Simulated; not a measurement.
# Cd3OsC4, r2SCAN +U with spin-orbit coupling: a self-consistent calculation at fixed positions

Program: an electronic-structure code (development build), plane waves with its own PAW datasets. The cell is a known structure type with other elements put in, then strained and with its atoms displaced. It was generated, and needn't be a real material.

## Input

Lengths are in Å, energies in eV and positions fractional. Keys for the starting density, mixing and convergence are left out.

```yaml
crystal:
  lattice:
    - [-0.043794, 4.573014, -0.014521]
    - [3.423913, -0.032528, 0.018117]
    - [1.656416, 2.290272, -6.273955]
  atoms:
    - { symbol: Cd, position: [0.502342, 0.999269, 0.016697] }
    - { symbol: Cd, position: [0.202187, 0.206077, 0.60716] }
    - { symbol: Cd, position: [0.826693, 0.80441, 0.374137] }
    - { symbol: Os, position: [0.008778, 0.507085, 0.008296], spin: 2, spin_axis: [0.24071, 0.33283, -0.91175] }
    - { symbol: C, position: [0.528243, 0.367196, 0.258865] }
    - { symbol: C, position: [0.207665, 0.387999, 0.25688] }
    - { symbol: C, position: [0.477492, 0.59916, 0.75261] }
    - { symbol: C, position: [0.810626, 0.656898, 0.742643] }
kpoints:
  mp_grid: { grid: [4, 5, 3], shift: [0.5, 0.0, 0.0] }
magnetization:
  noncollinear: true
  spin_orbit: true
scf:
  occupations: { method: fermi_dirac }
hamiltonian:
  pseudopotentials: { kind: paw_fr }
  xc: r2scan
  hubbard:
    projectors: all-electron-ortho-atomic
    sites: [{ species: Os, l: d, u_eff: 0.79 }]
basis:
  ecutwfc: 500
```

## Result

- Free energy: -37149.3053 eV per cell, -4643.6632 eV per atom (its zero depends on the PAW datasets)
- Energy extrapolated to zero smearing: -37149.2674 eV per cell
- Valence electrons: 92
- k-points at the start of the run: 60
- Spin: spinor wavefunctions, with every site's spin moment under 0.01 μB

Electrons near each atom are the smooth valence density's integral over a sphere (radii in Å: Cd 1.40, Os 1.40, C 1.06). The spheres may overlap, only waves up to 11 Å⁻¹ are summed, and the values aren't ionic charges.

| Atom | Electrons |
|---|---|
| Cd 1 | 19.00 |
| Cd 2 | 18.88 |
| Cd 3 | 18.89 |
| Os 4 | 15.04 |
| C 5 | 4.01 |
| C 6 | 4.06 |
| C 7 | 3.88 |
| C 8 | 3.90 |

Eigenvalues of the Hubbard occupation matrices (spin and orbital together):

- Os 4 5d: 0.51 0.51 0.68 0.68 0.73 0.73 0.84 0.84 0.85 0.85

Long-wave Fourier components of the smooth valence density, as its integral over the cell times exp(-iG·r), in electrons:

| h k l | d, Å | Re | Im |
|---|---|---|---|
| 0 0 1 | 6.275 | 4.65 | -4.16 |
| 1 0 1 | 4.305 | 1.95 | 0.56 |
| 1 0 0 | 4.288 | 4.03 | -1.54 |
| 0 1 0 | 3.312 | 5.85 | 0.28 |
| 0 1 1 | 3.294 | 9.07 | 0.14 |
| 0 0 2 | 3.138 | 16.3 | -3.24 |
| 1 0 2 | 3.096 | -24.6 | 0.52 |
| 1 0 -1 | 3.077 | -24.9 | 2.13 |
| 1 -1 0 | 2.766 | 8.97 | -1.29 |
| 1 1 1 | 2.716 | 8.37 | 0.82 |
| 0 1 -1 | 2.663 | -11.0 | 3.17 |
| 0 1 2 | 2.636 | -12.1 | -3.50 |
| 1 -1 1 | 2.542 | -37.9 | 2.67 |
| 1 -1 -1 | 2.519 | -35.7 | 0.08 |

This state isn't known to be the ground state.
